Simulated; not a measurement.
# Tb4Ge4, PBE: a self-consistent calculation at fixed positions

Program: an electronic-structure code (development build), plane waves with its own PAW datasets. The cell matches entry 1539236 of the Crystallography Open Database, at 1.015 times its volume per atom.

## Input

Lengths are in Å, energies in eV and positions fractional. Keys for the starting density, mixing and convergence are left out.

```yaml
crystal:
  lattice:
    - [4.30125476, 0.0, 0.0]
    - [2.15062738, -5.36209694, -7.8774265]
    - [2.15062738, 5.36209694, -7.8774265]
  atoms:
    - { symbol: Tb, position: [0.125, 0.7337, 0.0163], spin: 6.0 }
    - { symbol: Tb, position: [0.625, 0.2337, 0.5163], spin: -6.0 }
    - { symbol: Tb, position: [0.375, 0.7663, 0.4837], spin: 6.0 }
    - { symbol: Tb, position: [0.875, 0.2663, 0.9837], spin: -6.0 }
    - { symbol: Ge, position: [0.125, 0.453, 0.297], spin: 0.0 }
    - { symbol: Ge, position: [0.625, 0.953, 0.797], spin: 0.0 }
    - { symbol: Ge, position: [0.375, 0.047, 0.203], spin: 0.0 }
    - { symbol: Ge, position: [0.875, 0.547, 0.703], spin: 0.0 }
kpoints:
  mp_grid: { grid: [4, 2, 2], shift: [0.5, 0.5, 0.5] }
magnetization:
  spin_polarized: true
scf:
  occupations: { method: methfessel_paxton, width: 0.0297 }
hamiltonian:
  pseudopotentials: { kind: paw }
  xc: pbe
basis:
  ecutwfc: 420
```

## Result

- Free energy: -56951.5790 eV per cell, -7118.9474 eV per atom (its zero depends on the PAW datasets)
- Energy extrapolated to zero smearing: -56951.5789 eV per cell
- Valence electrons: 132
- k-points at the start of the run: 8
- Spin: collinear
- Total spin moment of the cell: about 0.0 μB

Electrons near each atom are the smooth valence density's integral over a sphere (radii in Å: Tb 1.40, Ge 1.40). The spheres may overlap, only waves up to 11 Å⁻¹ are summed, and the values aren't ionic charges. The spin moments are the program's own, from other spheres that don't overlap.

| Atom | Electrons | Spin moment, μB |
|---|---|---|
| Tb 1 | 16.60 | 5.63 |
| Tb 2 | 16.60 | -5.63 |
| Tb 3 | 16.60 | 5.63 |
| Tb 4 | 16.60 | -5.63 |
| Ge 5 | 12.61 | 0.06 |
| Ge 6 | 12.61 | -0.06 |
| Ge 7 | 12.61 | 0.06 |
| Ge 8 | 12.61 | -0.06 |

Long-wave Fourier components of the smooth valence density, as its integral over the cell times exp(-iG·r), in electrons:

| h k l | d, Å | Re | Im |
|---|---|---|---|
| 0 1 -1 | 5.362 | 14.8 | 0.00 |
| 0 0 2 | 4.433 | 18.0 | 0.00 |
| 0 2 0 | 4.433 | -18.0 | 0.00 |
| 1 0 1 | 3.992 | -4.79 | 0.00 |
| 1 1 0 | 3.992 | -4.79 | 0.00 |
| 0 2 2 | 3.939 | -99.4 | 0.00 |
| 1 0 -1 | 3.561 | 60.0 | 0.00 |
| 1 1 2 | 3.561 | 60.0 | 0.00 |
| 1 2 1 | 3.561 | -60.0 | 0.00 |
| 1 -1 0 | 3.561 | -60.0 | 0.00 |
| 0 1 3 | 3.174 | -12.3 | 0.00 |
| 0 3 1 | 3.174 | -12.3 | 0.00 |
| 1 2 3 | 2.804 | 4.78 | 0.00 |
| 1 3 2 | 2.804 | 4.77 | 0.00 |

This state isn't known to be the ground state. An open f shell has many self-consistent states, and a run often ends in a higher one.
